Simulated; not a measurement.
# H8Br4N4, a composed functional: a self-consistent calculation at fixed positions

Program: an electronic-structure code (development build), plane waves with its own PAW datasets. The cell is a known structure type with other elements put in, at an estimated volume, with no exact symmetry. It was generated, and needn't be a real material.

## Input

Lengths are in Å, energies in eV and positions fractional. Keys for the starting density, mixing and convergence are left out.

```yaml
crystal:
  lattice:
    - [5.4260733, 0.01132767, 0.02536714]
    - [-2.70322719, 4.72016518, -0.03841179]
    - [0.04295244, -0.05030379, 9.35503376]
  atoms:
    - { symbol: H, position: [0.312141, 0.673278, 0.254589] }
    - { symbol: H, position: [0.65839, 0.310038, 0.735002] }
    - { symbol: H, position: [0.452554, 0.961781, 0.987766] }
    - { symbol: H, position: [0.504047, 0.491802, 0.501346] }
    - { symbol: H, position: [0.987139, 0.496867, 0.004881] }
    - { symbol: H, position: [0.548152, 0.032044, 0.503697] }
    - { symbol: H, position: [0.50792, 0.520298, 0.007336] }
    - { symbol: H, position: [0.989871, 0.507172, 0.495149] }
    - { symbol: Br, position: [0.991366, 0.968673, 0.019326] }
    - { symbol: Br, position: [0.969611, 0.970929, 0.489062] }
    - { symbol: "N", position: [0.348957, 0.634986, 0.0634] }
    - { symbol: "N", position: [0.618409, 0.30768, 0.564555] }
    - { symbol: "N", position: [0.337839, 0.66801, 0.429118] }
    - { symbol: "N", position: [0.642725, 0.29474, 0.924927] }
    - { symbol: Br, position: [0.359681, 0.68894, 0.742105] }
    - { symbol: Br, position: [0.66733, 0.335781, 0.248518] }
kpoints:
  mp_grid: { grid: [4, 4, 2], shift: [0.5, 0.5, 0.5] }
magnetization:
  spin_polarized: false
scf:
  occupations: { method: gaussian, width: 0.0106 }
  lower_state_search: "off"
hamiltonian:
  pseudopotentials: { kind: paw }
  xc:
    exchange: { pbe: { weight: 1.0, kappa: 0.517, mu: 0.1813 } }
    correlation: pbe
basis:
  ecutwfc: 420
```

## Result

- Free energy: -12656.8674 eV per cell, -791.0542 eV per atom (its zero depends on the PAW datasets)
- Energy extrapolated to zero smearing: -12656.8670 eV per cell
- Valence electrons: 56
- k-points at the start of the run: 16
- Spin: not polarised

Electrons near each atom are the smooth valence density's integral over a sphere (radii in Å: H 0.66, Br 1.40, N 1.02). The spheres may overlap, only waves up to 11 Å⁻¹ are summed, and the values aren't ionic charges.

| Atom | Electrons |
|---|---|
| H 1 | 0.42 |
| H 2 | 0.43 |
| H 3 | 0.42 |
| H 4 | 0.45 |
| H 5 | 0.40 |
| H 6 | 0.48 |
| H 7 | 0.52 |
| H 8 | 0.40 |
| Br 9 | 5.75 |
| Br 10 | 5.75 |
| N 11 | 4.31 |
| N 12 | 4.36 |
| N 13 | 4.23 |
| N 14 | 4.20 |
| Br 15 | 5.76 |
| Br 16 | 5.77 |

Long-wave Fourier components of the smooth valence density, as its integral over the cell times exp(-iG·r), in electrons:

| h k l | d, Å | Re | Im |
|---|---|---|---|
| 0 0 1 | 9.354 | -0.44 | -1.07 |
| 0 1 0 | 4.726 | -4.32 | 1.06 |
| 1 0 0 | 4.714 | -8.22 | 0.89 |
| 1 -1 0 | 4.697 | -4.28 | -0.30 |
| 0 0 2 | 4.677 | 13.4 | -0.55 |
| 0 1 -1 | 4.237 | 0.35 | -0.90 |
| 1 -1 1 | 4.220 | -0.41 | -1.07 |
| 1 0 1 | 4.214 | 1.32 | -2.56 |
| 1 0 -1 | 4.205 | -0.41 | 1.67 |
| 0 1 1 | 4.200 | -0.83 | 0.70 |
| 1 -1 -1 | 4.175 | 0.95 | 1.38 |
| 0 1 -2 | 3.342 | 4.47 | 0.18 |
| 1 -1 2 | 3.337 | 5.48 | -1.73 |
| 1 0 2 | 3.325 | 3.63 | 0.12 |

This state isn't known to be the ground state.
